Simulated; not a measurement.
# Mo4Li4S8, r2SCAN: a self-consistent calculation at fixed positions

Program: an electronic-structure code (development build), plane waves with its own PAW datasets. The cell is strained, with displaced atoms. It was generated, and needn't be a real material.

## Input

Lengths are in Å, energies in eV and positions fractional. Keys for the starting density, mixing and convergence are left out.

```yaml
crystal:
  lattice:
    - [3.707018, 5.476019, -0.01889]
    - [-3.189437, 5.502749, -0.063799]
    - [0.139845, 0.18442, 6.051252]
  atoms:
    - { symbol: Mo, position: [0.521419, 0.190954, 0.502714] }
    - { symbol: Mo, position: [0.488231, 0.772723, 0.488714] }
    - { symbol: Li, position: [0.998692, 0.766271, 0.029903] }
    - { symbol: Li, position: [0.991279, 0.287757, 0.992481] }
    - { symbol: Mo, position: [0.907755, 0.851999, 0.514758] }
    - { symbol: Mo, position: [0.065244, 0.204911, 0.505306] }
    - { symbol: S, position: [0.103899, 0.406905, 0.730205] }
    - { symbol: S, position: [0.891693, 0.587439, 0.235254] }
    - { symbol: S, position: [0.685236, 0.882658, 0.797178] }
    - { symbol: S, position: [0.324424, 0.126657, 0.195544] }
    - { symbol: S, position: [0.167043, 0.888707, 0.747341] }
    - { symbol: S, position: [0.83364, 0.127775, 0.234752] }
    - { symbol: S, position: [0.693091, 0.341465, 0.701277] }
    - { symbol: S, position: [0.309028, 0.648747, 0.291572] }
    - { symbol: Li, position: [0.489291, 0.24999, 0.036088] }
    - { symbol: Li, position: [0.447622, 0.800818, 0.002535] }
kpoints:
  mp_grid: { grid: [3, 3, 3], shift: [0.5, 0.0, 0.0] }
magnetization:
  spin_polarized: false
scf:
  occupations: { method: gaussian, width: 0.12 }
  lower_state_search: "off"
hamiltonian:
  pseudopotentials: { kind: paw }
  xc: r2scan
basis:
  ecutwfc: 500
```

## Result

- Free energy: -27945.9228 eV per cell, -1746.6202 eV per atom (its zero depends on the PAW datasets)
- Energy extrapolated to zero smearing: -27945.9216 eV per cell
- Valence electrons: 116
- k-points at the start of the run: 14
- Spin: not polarised

Electrons near each atom are the smooth valence density's integral over a sphere (radii in Å: Mo 1.40, Li 1.40, S 1.32). The spheres may overlap, only waves up to 11 Å⁻¹ are summed, and the values aren't ionic charges.

| Atom | Electrons |
|---|---|
| Mo 1 | 13.02 |
| Mo 2 | 12.90 |
| Li 3 | 3.64 |
| Li 4 | 3.70 |
| Mo 5 | 13.17 |
| Mo 6 | 13.37 |
| S 7 | 5.98 |
| S 8 | 5.54 |
| S 9 | 5.75 |
| S 10 | 5.73 |
| S 11 | 5.72 |
| S 12 | 5.67 |
| S 13 | 5.69 |
| S 14 | 5.75 |
| Li 15 | 3.63 |
| Li 16 | 3.40 |

Long-wave Fourier components of the smooth valence density, as the integral over the cell of the density times exp(-iG·r), in electrons:

| h k l | d, Å | Re | Im |
|---|---|---|---|
| 0 0 1 | 6.051 | -36.7 | -0.17 |
| 1 0 0 | 5.949 | 2.30 | 1.89 |
| 0 1 0 | 5.726 | 17.0 | -2.13 |
| 1 1 0 | 5.489 | -4.69 | -0.25 |
| 1 0 1 | 4.323 | -0.35 | -0.04 |
| 0 1 -1 | 4.184 | -10.7 | -0.11 |
| 1 0 -1 | 4.166 | 5.01 | -4.33 |
| 0 1 1 | 4.135 | -9.69 | 2.49 |
| 1 1 1 | 4.112 | -0.47 | 0.26 |
| 1 1 -1 | 4.020 | -0.82 | 0.23 |
| 1 -1 0 | 3.444 | 0.99 | 4.25 |
| 2 1 0 | 3.290 | -11.6 | -0.31 |
| 1 2 0 | 3.176 | 1.09 | 7.68 |
| 1 -1 1 | 3.030 | -7.40 | -3.89 |

This state isn't known to be the ground state.
